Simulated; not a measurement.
# Ba2B2O6Pt, PBE: a self-consistent calculation at fixed positions

Program: an electronic-structure code (development build), plane waves with its own PAW datasets. The cell is a known structure type with other elements put in, then strained and with its atoms displaced. It was generated, and needn't be a real material.

## Input

Lengths are in Å, energies in eV and positions fractional. Keys for the starting density, mixing and convergence are left out.

```yaml
crystal:
  lattice:
    - [2.810898, 4.792748, -0.023717]
    - [-2.511992, 4.620173, -0.02008]
    - [-0.103384, -3.163701, 5.466788]
  atoms:
    - { symbol: Ba, position: [0.252755, 0.233513, 0.700483] }
    - { symbol: Ba, position: [0.778447, 0.758106, 0.322766] }
    - { symbol: B, position: [0.416983, 0.411117, 0.233661] }
    - { symbol: B, position: [0.586749, 0.57176, 0.762622] }
    - { symbol: O, position: [0.253586, 0.719389, 0.232367] }
    - { symbol: O, position: [0.262131, 0.281546, 0.230506] }
    - { symbol: O, position: [0.688531, 0.257963, 0.222377] }
    - { symbol: O, position: [0.739634, 0.28855, 0.768846] }
    - { symbol: O, position: [0.296061, 0.724377, 0.749566] }
    - { symbol: O, position: [0.750887, 0.736512, 0.779408] }
    - { symbol: Pt, position: [0.000897, 0.005006, 0.987348] }
kpoints:
  mp_grid: { grid: [4, 4, 4], shift: [0.5, 0.0, 0.5] }
magnetization:
  spin_polarized: false
scf:
  occupations: { method: fermi_dirac }
  lower_state_search: "off"
hamiltonian:
  pseudopotentials: { kind: paw }
  xc: pbe
basis:
  ecutwfc: 420
```

## Result

- Free energy: -28145.0062 eV per cell, -2558.6369 eV per atom (its zero depends on the PAW datasets)
- Energy extrapolated to zero smearing: -28144.9580 eV per cell
- Valence electrons: 80
- k-points at the start of the run: 32
- Spin: not polarised

Electrons near each atom are the smooth valence density's integral over a sphere (radii in Å: Ba 1.40, B 1.15, O 0.95, Pt 1.40). The spheres may overlap, only waves up to 11 Å⁻¹ are summed, and the values aren't ionic charges.

| Atom | Electrons |
|---|---|
| Ba 1 | 7.43 |
| Ba 2 | 7.41 |
| B 3 | 5.84 |
| B 4 | 5.45 |
| O 5 | 5.85 |
| O 6 | 5.90 |
| O 7 | 5.92 |
| O 8 | 6.00 |
| O 9 | 5.89 |
| O 10 | 5.79 |
| Pt 11 | 17.10 |

Long-wave Fourier components of the smooth valence density, as its integral over the cell times exp(-iG·r), in electrons:

| h k l | d, Å | Re | Im |
|---|---|---|---|
| 0 0 1 | 5.452 | 14.3 | 1.56 |
| 1 0 0 | 4.562 | 7.37 | -0.34 |
| 1 1 -1 | 4.528 | 7.88 | -1.48 |
| 0 1 0 | 4.338 | 6.58 | -0.48 |
| 1 0 -1 | 4.123 | 15.1 | -0.37 |
| 1 1 0 | 4.058 | 14.8 | 2.37 |
| 0 1 -1 | 3.951 | 14.5 | -2.78 |
| 1 1 -2 | 3.099 | 5.03 | -1.42 |
| 1 0 1 | 3.093 | 6.16 | 1.37 |
| 0 1 1 | 3.022 | 6.27 | -0.66 |
| 2 1 -1 | 2.778 | 10.7 | -1.20 |
| 0 0 2 | 2.726 | -21.0 | 1.19 |
| 1 0 -2 | 2.703 | 21.5 | -1.55 |
| 1 1 1 | 2.673 | 19.4 | 0.56 |

This state isn't known to be the ground state.
